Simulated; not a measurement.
# Cl8Sn4, a composed functional: a self-consistent calculation at fixed positions

Program: an electronic-structure code (development build), plane waves with its own PAW datasets. The cell is disordered. It was generated, and needn't be a real material.

## Input

Lengths are in Å, energies in eV and positions fractional. Keys for the starting density, mixing and convergence are left out.

```yaml
crystal:
  lattice:
    - [6.503204, 0.485387, 1.640217]
    - [0.039558, 7.35412, 0.804404]
    - [-1.09196, 1.089636, 7.187363]
  atoms:
    - { symbol: Cl, position: [0.115314, 0.909249, 0.337315] }
    - { symbol: Cl, position: [0.52066, 0.018588, 0.278091] }
    - { symbol: Cl, position: [0.015426, 0.516448, 0.760234] }
    - { symbol: Cl, position: [0.760171, 0.835614, 0.587566] }
    - { symbol: Cl, position: [0.783095, 0.301566, 0.083442] }
    - { symbol: Cl, position: [0.736955, 0.147665, 0.77373] }
    - { symbol: Cl, position: [0.436972, 0.440048, 0.610289] }
    - { symbol: Cl, position: [0.223067, 0.220823, 0.026603] }
    - { symbol: Sn, position: [0.242734, 0.637967, 0.063282] }
    - { symbol: Sn, position: [0.016375, 0.324395, 0.420923] }
    - { symbol: Sn, position: [0.732379, 0.739461, 0.03819] }
    - { symbol: Sn, position: [0.331808, 0.01163, 0.695904] }
kpoints:
  mp_grid: { grid: [3, 3, 3], shift: [0.5, 0.5, 0.5] }
magnetization:
  spin_polarized: false
scf:
  occupations: { method: fermi_dirac }
  lower_state_search: "off"
hamiltonian:
  pseudopotentials: { kind: paw }
  xc: { exchange: r2scan, correlation: pbe }
basis:
  ecutwfc: 500
```

## Result

- Free energy: -32822.0786 eV per cell, -2735.1732 eV per atom (its zero depends on the PAW datasets)
- Energy extrapolated to zero smearing: -32821.9239 eV per cell
- Valence electrons: 112
- k-points at the start of the run: 14
- Spin: not polarised

Electrons near each atom are the smooth valence density's integral over a sphere (radii in Å: Cl 1.28, Sn 1.40). The spheres may overlap, only waves up to 11 Å⁻¹ are summed, and the values aren't ionic charges.

| Atom | Electrons |
|---|---|
| Cl 1 | 6.12 |
| Cl 2 | 6.07 |
| Cl 3 | 6.08 |
| Cl 4 | 6.08 |
| Cl 5 | 6.08 |
| Cl 6 | 6.13 |
| Cl 7 | 6.10 |
| Cl 8 | 6.10 |
| Sn 9 | 11.84 |
| Sn 10 | 11.74 |
| Sn 11 | 11.78 |
| Sn 12 | 11.74 |

Long-wave Fourier components of the smooth valence density, as the integral over the cell of the density times exp(-iG·r), in electrons:

| h k l | d, Å | Re | Im |
|---|---|---|---|
| 0 1 0 | 7.135 | 3.41 | -0.96 |
| 0 0 1 | 7.088 | 6.71 | 2.08 |
| 1 0 0 | 6.665 | 6.32 | -5.79 |
| 0 1 1 | 5.786 | -6.12 | 16.0 |
| 1 1 0 | 5.077 | -16.7 | -5.09 |
| 1 0 1 | 5.069 | -4.11 | -3.64 |
| 1 -1 0 | 4.688 | -9.60 | 6.88 |
| 1 1 1 | 4.686 | -0.94 | 1.41 |
| 1 0 -1 | 4.667 | -3.40 | 10.4 |
| 0 1 -1 | 4.507 | -11.1 | 9.36 |
| 1 -1 -1 | 4.109 | -8.10 | 0.90 |
| 1 -1 1 | 3.737 | 6.40 | 1.24 |
| 1 1 -1 | 3.730 | 4.38 | 10.9 |
| 0 2 0 | 3.567 | -4.40 | 1.50 |

This state isn't known to be the ground state.
